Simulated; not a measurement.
# Ir2Si6La2, r2SCAN: a self-consistent calculation at fixed positions

Program: an electronic-structure code (development build), plane waves with its own PAW datasets. The cell is strained, with displaced atoms. It was generated, and needn't be a real material.

## Input

Lengths are in Å, energies in eV and positions fractional. Keys for the starting density, mixing and convergence are left out.

```yaml
crystal:
  lattice:
    - [-2.1665, 6.494258, 4.979396]
    - [4.337144, 0.003625, -0.00293]
    - [2.17375, 2.168977, -4.981756]
  atoms:
    - { symbol: Ir, position: [0.982391, 0.034908, 0.014243] }
    - { symbol: Ir, position: [0.511225, 0.000199, 0.513659] }
    - { symbol: Si, position: [0.374276, 0.749849, 0.905554] }
    - { symbol: Si, position: [0.883035, 0.780156, 0.347685] }
    - { symbol: Si, position: [0.312785, 0.116598, 0.072481] }
    - { symbol: Si, position: [0.817884, 0.173994, 0.565546] }
    - { symbol: Si, position: [0.054475, 0.640373, 0.839494] }
    - { symbol: Si, position: [0.571991, 0.621558, 0.389385] }
    - { symbol: La, position: [0.159355, 0.360917, 0.447068] }
    - { symbol: La, position: [0.681831, 0.323832, 0.010361] }
kpoints:
  mp_grid: { grid: [3, 5, 4], shift: [0.5, 0.5, 0.0] }
magnetization:
  spin_polarized: false
scf:
  occupations: { method: fermi_dirac }
  lower_state_search: "off"
hamiltonian:
  pseudopotentials: { kind: paw }
  xc: r2scan
basis:
  ecutwfc: 500
```

## Result

- Free energy: -40268.5305 eV per cell, -4026.8531 eV per atom (its zero depends on the PAW datasets)
- Energy extrapolated to zero smearing: -40268.4765 eV per cell
- Valence electrons: 80
- k-points at the start of the run: 31
- Spin: not polarised

Electrons near each atom are the smooth valence density's integral over a sphere (radii in Å: Ir 1.40, Si 1.40, La 1.40). The spheres may overlap, only waves up to 11 Å⁻¹ are summed, and the values aren't ionic charges.

| Atom | Electrons |
|---|---|
| Ir 1 | 16.38 |
| Ir 2 | 16.23 |
| Si 3 | 3.45 |
| Si 4 | 3.96 |
| Si 5 | 3.44 |
| Si 6 | 3.56 |
| Si 7 | 3.44 |
| Si 8 | 3.66 |
| La 9 | 8.21 |
| La 10 | 8.26 |

Long-wave Fourier components of the smooth valence density, as its integral over the cell times exp(-iG·r), in electrons:

| h k l | d, Å | Re | Im |
|---|---|---|---|
| 1 0 0 | 7.943 | 1.45 | 3.66 |
| 0 0 1 | 5.271 | 0.43 | -3.35 |
| 1 0 -1 | 4.980 | 19.1 | 6.82 |
| 1 -1 -1 | 3.978 | 16.3 | -1.07 |
| 0 1 0 | 3.974 | 18.4 | -8.86 |
| 1 0 1 | 3.973 | 18.5 | 2.71 |
| 2 0 0 | 3.971 | 18.5 | -4.83 |
| 0 1 1 | 3.810 | -0.57 | -2.34 |
| 1 -1 0 | 3.804 | -2.70 | 5.32 |
| 2 0 -1 | 3.619 | -0.90 | 4.32 |
| 2 -1 -1 | 3.349 | -1.48 | 6.33 |
| 1 1 0 | 3.348 | 0.47 | -0.27 |
| 1 1 1 | 3.067 | 26.1 | -2.18 |
| 2 -1 0 | 3.062 | 25.0 | 2.83 |

This state isn't known to be the ground state.
